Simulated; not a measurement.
# NiBaSc2O5, a composed functional: a self-consistent calculation at fixed positions

Program: an electronic-structure code (development build), plane waves with its own PAW datasets. The cell is a known structure type with other elements put in, at an estimated volume. It was generated, and needn't be a real material.

## Input

Lengths are in Å, energies in eV and positions fractional. Keys for the starting density, mixing and convergence are left out.

```yaml
crystal:
  lattice:
    - [0.0, 5.580242, 0.0]
    - [3.639665, 0.0, 0.0]
    - [1.819832, 2.790121, -5.487398]
  atoms:
    - { symbol: Ni, position: [0.5, 0.5, 0.0] }
    - { symbol: Ba, position: [0.0, 0.0, 0.0] }
    - { symbol: Sc, position: [0.7028, 0.2028, 0.5944] }
    - { symbol: Sc, position: [0.2972, 0.7972, 0.4056] }
    - { symbol: O, position: [0.086, 0.325, 0.35] }
    - { symbol: O, position: [0.564, 0.325, 0.35] }
    - { symbol: O, position: [0.914, 0.675, 0.65] }
    - { symbol: O, position: [0.436, 0.675, 0.65] }
    - { symbol: O, position: [0.5, 0.0, 0.0] }
kpoints:
  mp_grid: { grid: [4, 5, 4], shift: [0.0, 0.5, 0.0] }
magnetization:
  spin_polarized: false
scf:
  occupations: { method: fermi_dirac }
  lower_state_search: "off"
hamiltonian:
  pseudopotentials: { kind: paw }
  xc: { exchange: { rpbe: 0.56, rpw86: 0.44 }, correlation: pbesol }
basis:
  ecutwfc: 420
```

## Result

- Free energy: -19022.0735 eV per cell, -2113.5637 eV per atom (its zero depends on the PAW datasets)
- Energy extrapolated to zero smearing: -19021.9883 eV per cell
- Valence electrons: 80
- k-points at the start of the run: 27
- Spin: not polarised

Electrons near each atom are the smooth valence density's integral over a sphere (radii in Å: Ni 1.38, Ba 1.40, Sc 1.40, O 0.95). The spheres may overlap, only waves up to 11 Å⁻¹ are summed, and the values aren't ionic charges.

| Atom | Electrons |
|---|---|
| Ni 1 | 18.14 |
| Ba 2 | 7.38 |
| Sc 3 | 10.09 |
| Sc 4 | 10.09 |
| O 5 | 5.70 |
| O 6 | 5.70 |
| O 7 | 5.70 |
| O 8 | 5.70 |
| O 9 | 5.83 |

Long-wave Fourier components of the smooth valence density, as its integral over the cell times exp(-iG·r), in electrons:

| h k l | d, Å | Re | Im |
|---|---|---|---|
| 0 0 1 | 5.487 | 0.70 | 0.00 |
| 1 0 0 | 4.974 | -20.8 | 0.00 |
| 1 0 1 | 4.974 | -20.8 | 0.00 |
| 0 1 0 | 3.455 | -10.0 | 0.00 |
| 0 1 1 | 3.455 | -10.0 | 0.00 |
| 1 0 2 | 3.059 | -3.45 | 0.00 |
| 1 0 -1 | 3.059 | -3.45 | 0.00 |
| 1 1 1 | 3.049 | 0.98 | 0.00 |
| 1 -1 0 | 3.049 | 0.98 | 0.00 |
| 2 0 1 | 2.790 | 14.9 | 0.00 |
| 0 0 2 | 2.744 | 19.1 | 0.00 |
| 1 1 0 | 2.665 | 20.1 | 0.00 |
| 1 1 2 | 2.665 | 20.1 | 0.00 |
| 1 -1 1 | 2.665 | 20.1 | 0.00 |

This state isn't known to be the ground state.
